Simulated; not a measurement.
# Ge2S4, BLYP: a self-consistent calculation at fixed positions

Program: an electronic-structure code (development build), plane waves with its own PAW datasets. The cell is a known structure type with other elements put in, at an estimated volume. It was generated, and needn't be a real material.

## Input

Lengths are in Å, energies in eV and positions fractional. Keys for the starting density, mixing and convergence are left out.

```yaml
crystal:
  lattice:
    - [0.0, 0.0, 5.608416]
    - [4.844092, -2.859887, 2.804208]
    - [4.844092, 2.859887, -2.804208]
  atoms:
    - { symbol: Ge, position: [0.25, 0.0, 0.0] }
    - { symbol: Ge, position: [0.75, 0.0, 0.0] }
    - { symbol: S, position: [0.217, 0.9, 0.334] }
    - { symbol: S, position: [0.783, 0.1, 0.666] }
    - { symbol: S, position: [0.283, 0.334, 0.9] }
    - { symbol: S, position: [0.717, 0.666, 0.1] }
kpoints:
  mp_grid: { grid: [5, 4, 4], shift: [0.5, 0.0, 0.0] }
magnetization:
  spin_polarized: false
scf:
  occupations: { method: fermi_dirac }
  lower_state_search: "off"
hamiltonian:
  pseudopotentials: { kind: paw }
  xc: blyp
basis:
  ecutwfc: 420
```

## Result

- Free energy: -12238.0679 eV per cell, -2039.6780 eV per atom (its zero depends on the PAW datasets)
- Energy extrapolated to zero smearing: -12238.0679 eV per cell
- Valence electrons: 52
- k-points at the start of the run: 27
- Spin: not polarised

Electrons near each atom are the smooth valence density's integral over a sphere (radii in Å: Ge 1.40, S 1.32). The spheres may overlap, only waves up to 11 Å⁻¹ are summed, and the values aren't ionic charges.

| Atom | Electrons |
|---|---|
| Ge 1 | 13.54 |
| Ge 2 | 13.54 |
| S 3 | 5.44 |
| S 4 | 5.44 |
| S 5 | 5.44 |
| S 6 | 5.44 |

Long-wave Fourier components of the smooth valence density, as the integral over the cell of the density times exp(-iG·r), in electrons:

| h k l | d, Å | Re | Im |
|---|---|---|---|
| 0 0 1 | 4.925 | 26.2 | 0.00 |
| 0 1 0 | 4.925 | 26.2 | 0.00 |
| 0 1 1 | 4.844 | 25.3 | 0.00 |
| 1 0 -2 | 3.086 | -10.8 | 0.00 |
| 1 1 1 | 3.086 | -10.8 | 0.00 |
| 1 2 0 | 3.086 | 10.8 | 0.00 |
| 1 -1 -1 | 3.086 | 10.8 | 0.00 |
| 0 1 -1 | 2.860 | 10.3 | 0.00 |
| 0 1 2 | 2.812 | 17.2 | 0.00 |
| 0 2 1 | 2.812 | 17.2 | 0.00 |
| 2 1 -1 | 2.804 | -8.72 | 0.00 |
| 1 0 1 | 2.464 | -2.18 | 0.00 |
| 1 1 -2 | 2.464 | -2.18 | 0.00 |
| 1 2 -1 | 2.464 | 2.18 | 0.00 |

This state isn't known to be the ground state.
